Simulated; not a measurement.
# B2O6Li2Cd2, RPBE: a self-consistent calculation at fixed positions

Program: an electronic-structure code (development build), plane waves with its own PAW datasets. The cell is disordered. It was generated, and needn't be a real material.

## Input

Lengths are in Å, energies in eV and positions fractional. Keys for the starting density, mixing and convergence are left out.

```yaml
crystal:
  lattice:
    - [4.175444, -0.574321, -0.755924]
    - [-0.901448, 5.632974, 0.595836]
    - [-0.105588, -0.80789, 5.89091]
  atoms:
    - { symbol: B, position: [0.210645, 0.901, 0.089793] }
    - { symbol: B, position: [0.801251, 0.805851, 0.255321] }
    - { symbol: O, position: [0.273913, 0.168377, 0.733101] }
    - { symbol: O, position: [0.805801, 0.628529, 0.516653] }
    - { symbol: O, position: [0.822743, 0.066283, 0.685814] }
    - { symbol: O, position: [0.451552, 0.311786, 0.0208] }
    - { symbol: Li, position: [0.295621, 0.657486, 0.391296] }
    - { symbol: Li, position: [0.517545, 0.230438, 0.431016] }
    - { symbol: Cd, position: [0.93756, 0.216419, 0.136275] }
    - { symbol: Cd, position: [0.163334, 0.550703, 0.817608] }
    - { symbol: O, position: [0.723997, 0.611551, 0.972018] }
    - { symbol: O, position: [0.493951, 0.963673, 0.859895] }
kpoints:
  mp_grid: { grid: [5, 4, 3], shift: [0.5, 0.5, 0.0] }
magnetization:
  spin_polarized: false
scf:
  occupations: { method: fermi_dirac }
  lower_state_search: "off"
hamiltonian:
  pseudopotentials: { kind: paw }
  xc: rpbe
basis:
  ecutwfc: 420
```

## Result

- Free energy: -20645.5507 eV per cell, -1720.4626 eV per atom (its zero depends on the PAW datasets)
- Energy extrapolated to zero smearing: -20645.4537 eV per cell
- Valence electrons: 88
- k-points at the start of the run: 30
- Spin: not polarised

Electrons near each atom are the smooth valence density's integral over a sphere (radii in Å: B 1.15, O 0.95, Li 1.40, Cd 1.40). The spheres may overlap, only waves up to 11 Å⁻¹ are summed, and the values aren't ionic charges.

| Atom | Electrons |
|---|---|
| B 1 | 2.33 |
| B 2 | 2.34 |
| O 3 | 5.36 |
| O 4 | 5.50 |
| O 5 | 5.36 |
| O 6 | 5.47 |
| Li 7 | 2.80 |
| Li 8 | 2.77 |
| Cd 9 | 18.80 |
| Cd 10 | 18.73 |
| O 11 | 5.47 |
| O 12 | 5.43 |

Long-wave Fourier components of the smooth valence density, as its integral over the cell times exp(-iG·r), in electrons:

| h k l | d, Å | Re | Im |
|---|---|---|---|
| 0 0 1 | 5.835 | 22.7 | 12.2 |
| 0 1 0 | 5.445 | -8.25 | -11.6 |
| 0 1 -1 | 4.163 | 6.69 | -2.41 |
| 1 0 0 | 4.005 | 13.5 | -1.43 |
| 1 -1 0 | 3.853 | -6.81 | 14.5 |
| 0 1 1 | 3.821 | -12.9 | -16.6 |
| 1 0 -1 | 3.643 | -10.8 | 0.31 |
| 1 -1 -1 | 3.415 | -4.37 | 16.9 |
| 1 -1 1 | 3.047 | -4.02 | 2.14 |
| 1 0 1 | 3.041 | 16.8 | -7.94 |
| 0 0 2 | 2.917 | -5.27 | -1.44 |
| 1 1 0 | 2.831 | -4.20 | 3.21 |
| 1 1 -1 | 2.749 | 18.2 | 9.84 |
| 0 2 0 | 2.723 | -2.35 | -22.8 |

This state isn't known to be the ground state.
